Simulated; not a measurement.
# BrNC7H4, a composed functional: a self-consistent calculation at fixed positions

Program: an electronic-structure code (development build), plane waves with its own PAW datasets. The cell is disordered. It was generated, and needn't be a real material.

## Input

Lengths are in Å, energies in eV and positions fractional. Keys for the starting density, mixing and convergence are left out.

```yaml
crystal:
  lattice:
    - [4.974096, 0.865114, -2.312999]
    - [-2.021612, 4.989431, 1.155122]
    - [1.347715, -0.30274, 6.213087]
  atoms:
    - { symbol: Br, position: [0.318578, 0.523478, 0.455207] }
    - { symbol: "N", position: [0.782714, 0.495901, 0.220221] }
    - { symbol: C, position: [0.272283, 0.064437, 0.7295] }
    - { symbol: C, position: [0.062649, 0.851262, 0.039786] }
    - { symbol: C, position: [0.562493, 0.845965, 0.133714] }
    - { symbol: H, position: [0.2287, 0.371756, 0.020132] }
    - { symbol: H, position: [0.232035, 0.956727, 0.372994] }
    - { symbol: C, position: [0.83205, 0.348769, 0.877936] }
    - { symbol: C, position: [0.85429, 0.113164, 0.445848] }
    - { symbol: H, position: [0.493944, 0.200889, 0.319948] }
    - { symbol: H, position: [0.32987, 0.633609, 0.850547] }
    - { symbol: C, position: [0.911919, 0.681212, 0.584071] }
    - { symbol: C, position: [0.663369, 0.894606, 0.76261] }
kpoints:
  mp_grid: { grid: [4, 4, 3], shift: [0.5, 0.5, 0.5] }
magnetization:
  spin_polarized: false
scf:
  occupations: { method: gaussian, width: 0.0263 }
  lower_state_search: "off"
hamiltonian:
  pseudopotentials: { kind: paw }
  xc: { exchange: { slater: 0.37, rpw86: 0.63 }, correlation: lyp }
basis:
  ecutwfc: 420
```

## Result

- Free energy: -4889.8755 eV per cell, -376.1443 eV per atom (its zero depends on the PAW datasets)
- Energy extrapolated to zero smearing: -4889.8741 eV per cell
- Valence electrons: 44
- k-points at the start of the run: 24
- Spin: not polarised

Electrons near each atom are the smooth valence density's integral over a sphere (radii in Å: Br 1.40, N 1.02, C 1.06, H 0.66). The spheres may overlap, only waves up to 11 Å⁻¹ are summed, and the values aren't ionic charges.

| Atom | Electrons |
|---|---|
| Br 1 | 5.77 |
| N 2 | 4.11 |
| C 3 | 2.87 |
| C 4 | 2.86 |
| C 5 | 2.86 |
| H 6 | 0.43 |
| H 7 | 0.43 |
| C 8 | 2.85 |
| C 9 | 2.88 |
| H 10 | 0.42 |
| H 11 | 0.41 |
| C 12 | 2.88 |
| C 13 | 2.92 |

Long-wave Fourier components of the smooth valence density, as its integral over the cell times exp(-iG·r), in electrons:

| h k l | d, Å | Re | Im |
|---|---|---|---|
| 0 0 1 | 6.201 | -2.43 | -0.47 |
| 0 1 0 | 5.292 | -1.10 | 4.23 |
| 1 0 0 | 5.220 | 1.89 | 3.82 |
| 1 0 -1 | 4.484 | -1.70 | 1.59 |
| 1 -1 0 | 4.331 | -1.25 | 0.02 |
| 0 1 1 | 4.073 | 2.71 | 5.94 |
| 0 1 -1 | 3.979 | 1.75 | -3.49 |
| 1 -1 -1 | 3.926 | -2.17 | -3.59 |
| 1 0 1 | 3.635 | 1.72 | 3.01 |
| 1 1 0 | 3.306 | -0.77 | -1.74 |
| 1 -1 1 | 3.266 | -2.86 | -2.39 |
| 0 0 2 | 3.100 | -0.36 | 0.01 |
| 1 1 -1 | 3.072 | 0.06 | -2.04 |
| 1 0 -2 | 2.952 | 2.86 | -3.77 |

This state isn't known to be the ground state.
